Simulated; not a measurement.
# Pd3Sn, HSE06: a self-consistent calculation at fixed positions

Program: an electronic-structure code (development build), plane waves with its own PAW datasets. The cell matches entry 9004160 of the Crystallography Open Database, at 1.021 times its volume per atom.

## Input

Lengths are in Å, energies in eV and positions fractional. Keys for the starting density, mixing and convergence are left out.

```yaml
crystal:
  lattice:
    - [3.99452155, 0.0, 0.0]
    - [0.0, 3.99452155, 0.0]
    - [0.0, 0.0, 3.99452155]
  atoms:
    - { symbol: Pd, position: [0.5, 0.5, 0.0] }
    - { symbol: Pd, position: [0.0, 0.5, 0.5] }
    - { symbol: Pd, position: [0.5, 0.0, 0.5] }
    - { symbol: Sn, position: [0.0, 0.0, 0.0] }
kpoints:
  mp_grid: { grid: [3, 3, 3], shift: [0, 0, 0] }
magnetization:
  spin_polarized: false
scf:
  occupations: { method: fermi_dirac }
hamiltonian:
  pseudopotentials: { kind: paw }
  xc: hse06
basis:
  ecutwfc: 420
```

## Result

The hybrid ran on the mesh above. Its free energy and density were then corrected to a 5×5×5 mesh, by adding the change that a PBE run showed between the two meshes.

- Free energy: -26956.6774 eV per cell, -6739.1694 eV per atom (its zero depends on the PAW datasets)
- Valence electrons: 68
- k-points at the start of the run: 4
- Spin: not polarised

Electrons near each atom are the smooth valence density's integral over a sphere (radii in Å: Pd 1.40, Sn 1.40). The spheres may overlap, only waves up to 11 Å⁻¹ are summed, and the values aren't ionic charges.

| Atom | Electrons |
|---|---|
| Pd 1 | 17.44 |
| Pd 2 | 17.44 |
| Pd 3 | 17.44 |
| Sn 4 | 12.28 |

Long-wave Fourier components of the smooth valence density, as its integral over the cell times exp(-iG·r), in electrons:

| h k l | d, Å | Re | Im |
|---|---|---|---|
| 0 0 1 | 3.994 | -4.07 | 0.00 |
| 0 1 0 | 3.994 | -4.07 | 0.00 |
| 1 0 0 | 3.994 | -4.07 | 0.00 |
| 0 1 1 | 2.825 | -3.43 | 0.00 |
| 0 1 -1 | 2.825 | -3.43 | 0.00 |
| 1 0 1 | 2.825 | -3.43 | 0.00 |
| 1 0 -1 | 2.825 | -3.43 | 0.00 |
| 1 1 0 | 2.825 | -3.43 | 0.00 |
| 1 -1 0 | 2.825 | -3.43 | 0.00 |
| 1 1 1 | 2.306 | 33.2 | 0.00 |
| 1 1 -1 | 2.306 | 33.2 | 0.00 |
| 1 -1 1 | 2.306 | 33.2 | 0.00 |
| 1 -1 -1 | 2.306 | 33.2 | 0.00 |
| 0 0 2 | 1.997 | 27.4 | 0.00 |

This state isn't known to be the ground state.
